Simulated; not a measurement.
# Ag2Al2S4, r2SCAN: a self-consistent calculation at fixed positions

Program: an electronic-structure code (development build), plane waves with its own PAW datasets. The cell is strained, with displaced atoms. It was generated, and needn't be a real material.

## Input

Lengths are in Å, energies in eV and positions fractional. Keys for the starting density, mixing and convergence are left out.

```yaml
crystal:
  lattice:
    - [0.016997, 5.527766, 7.0e-05]
    - [5.530126, 0.016997, 0.075411]
    - [2.705632, 2.772319, -4.881936]
  atoms:
    - { symbol: Ag, position: [0.99608, 0.018485, 0.992851] }
    - { symbol: Ag, position: [0.743712, 0.263922, 0.50175] }
    - { symbol: Al, position: [0.497496, 0.483805, 0.000844] }
    - { symbol: Al, position: [0.244546, 0.752406, 0.492041] }
    - { symbol: S, position: [0.379548, 0.408082, 0.755897] }
    - { symbol: S, position: [0.558383, 0.12903, 0.259255] }
    - { symbol: S, position: [0.897476, 0.820348, 0.724784] }
    - { symbol: S, position: [0.191917, 0.612756, 0.252768] }
kpoints:
  mp_grid: { grid: [4, 4, 4], shift: [0.0, 0.5, 0.5] }
magnetization:
  spin_polarized: false
scf:
  occupations: { method: cold, width: 0.0627 }
  lower_state_search: "off"
hamiltonian:
  pseudopotentials: { kind: paw }
  xc: r2scan
basis:
  ecutwfc: 500
```

## Result

- Free energy: -19917.5563 eV per cell, -2489.6945 eV per atom (its zero depends on the PAW datasets)
- Energy extrapolated to zero smearing: -19917.5563 eV per cell
- Valence electrons: 68
- k-points at the start of the run: 32
- Spin: not polarised

Electrons near each atom are the smooth valence density's integral over a sphere (radii in Å: Ag 1.40, Al 1.40, S 1.32). The spheres may overlap, only waves up to 11 Å⁻¹ are summed, and the values aren't ionic charges.

| Atom | Electrons |
|---|---|
| Ag 1 | 18.09 |
| Ag 2 | 18.18 |
| Al 3 | 3.07 |
| Al 4 | 3.19 |
| S 5 | 5.74 |
| S 6 | 5.71 |
| S 7 | 5.68 |
| S 8 | 5.72 |

Long-wave Fourier components of the smooth valence density, as the integral over the cell of the density times exp(-iG·r), in electrons:

| h k l | d, Å | Re | Im |
|---|---|---|---|
| 0 0 1 | 4.918 | -0.89 | 0.77 |
| 0 1 0 | 4.877 | 10.9 | -15.2 |
| 1 0 1 | 4.819 | 12.2 | -11.1 |
| 1 0 0 | 4.819 | 11.7 | 11.9 |
| 0 1 1 | 4.764 | 13.6 | 11.0 |
| 1 1 1 | 3.921 | -0.05 | -0.17 |
| 1 -1 0 | 3.897 | 0.29 | -0.89 |
| 1 1 0 | 3.095 | 26.9 | 9.13 |
| 1 -1 1 | 3.084 | 27.4 | 14.4 |
| 1 1 2 | 3.037 | 26.7 | -11.0 |
| 1 -1 -1 | 3.026 | 25.2 | -6.62 |
| 0 1 -1 | 2.855 | 13.4 | 10.3 |
| 1 0 2 | 2.820 | 13.4 | 13.9 |
| 1 0 -1 | 2.820 | 13.3 | -13.9 |

This state isn't known to be the ground state.
